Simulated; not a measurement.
# PtPb6Ca, r2SCAN: a self-consistent calculation at fixed positions

Program: an electronic-structure code (development build), plane waves with its own PAW datasets. The cell is disordered. It was generated, and needn't be a real material.

## Input

Lengths are in Å, energies in eV and positions fractional. Keys for the starting density, mixing and convergence are left out.

```yaml
crystal:
  lattice:
    - [6.989585, 0.937937, 0.910942]
    - [0.479513, 6.720985, -1.443327]
    - [0.447784, -1.439165, 5.975329]
  atoms:
    - { symbol: Pt, position: [0.506642, 0.555655, 0.641714] }
    - { symbol: Pb, position: [0.293464, 0.415374, 0.004435] }
    - { symbol: Pb, position: [0.395271, 0.842241, 0.38499] }
    - { symbol: Pb, position: [0.134397, 0.322764, 0.523658] }
    - { symbol: Pb, position: [0.556471, 0.009267, 0.013183] }
    - { symbol: Pb, position: [0.837108, 0.558215, 0.247538] }
    - { symbol: Pb, position: [0.73111, 0.087882, 0.550452] }
    - { symbol: Ca, position: [0.048049, 0.883145, 0.849998] }
kpoints:
  mp_grid: { grid: [3, 3, 4], shift: [0.5, 0.0, 0.5] }
magnetization:
  spin_polarized: false
scf:
  occupations: { method: fermi_dirac }
  lower_state_search: "off"
hamiltonian:
  pseudopotentials: { kind: paw }
  xc: r2scan
basis:
  ecutwfc: 500
```

## Result

- Free energy: -85883.5526 eV per cell, -10735.4441 eV per atom (its zero depends on the PAW datasets)
- Energy extrapolated to zero smearing: -85883.4857 eV per cell
- Valence electrons: 112
- k-points at the start of the run: 18
- Spin: not polarised

Electrons near each atom are the smooth valence density's integral over a sphere (radii in Å: Pt 1.40, Pb 1.40, Ca 1.40). The spheres may overlap, only waves up to 11 Å⁻¹ are summed, and the values aren't ionic charges.

| Atom | Electrons |
|---|---|
| Pt 1 | 16.77 |
| Pb 2 | 12.01 |
| Pb 3 | 12.04 |
| Pb 4 | 11.96 |
| Pb 5 | 12.00 |
| Pb 6 | 11.96 |
| Pb 7 | 11.99 |
| Ca 8 | 8.28 |

Long-wave Fourier components of the smooth valence density, as its integral over the cell times exp(-iG·r), in electrons:

| h k l | d, Å | Re | Im |
|---|---|---|---|
| 1 0 0 | 6.754 | -19.5 | -3.37 |
| 0 1 0 | 6.005 | -6.99 | 1.67 |
| 0 1 -1 | 5.471 | 0.04 | 0.53 |
| 0 0 1 | 5.375 | -12.7 | 3.60 |
| 1 1 0 | 5.244 | -5.81 | 1.88 |
| 1 0 1 | 4.887 | 5.21 | -9.55 |
| 1 -1 1 | 4.305 | -8.93 | 4.98 |
| 1 1 -1 | 4.199 | 1.34 | -3.18 |
| 1 -1 0 | 3.986 | 0.88 | 17.8 |
| 1 0 -1 | 3.748 | -2.20 | -0.88 |
| 1 1 1 | 3.425 | -20.5 | 37.3 |
| 2 0 0 | 3.377 | 5.19 | -0.21 |
| 0 2 -1 | 3.377 | 8.81 | 6.18 |
| 2 1 0 | 3.355 | -10.3 | 4.94 |

This state isn't known to be the ground state.
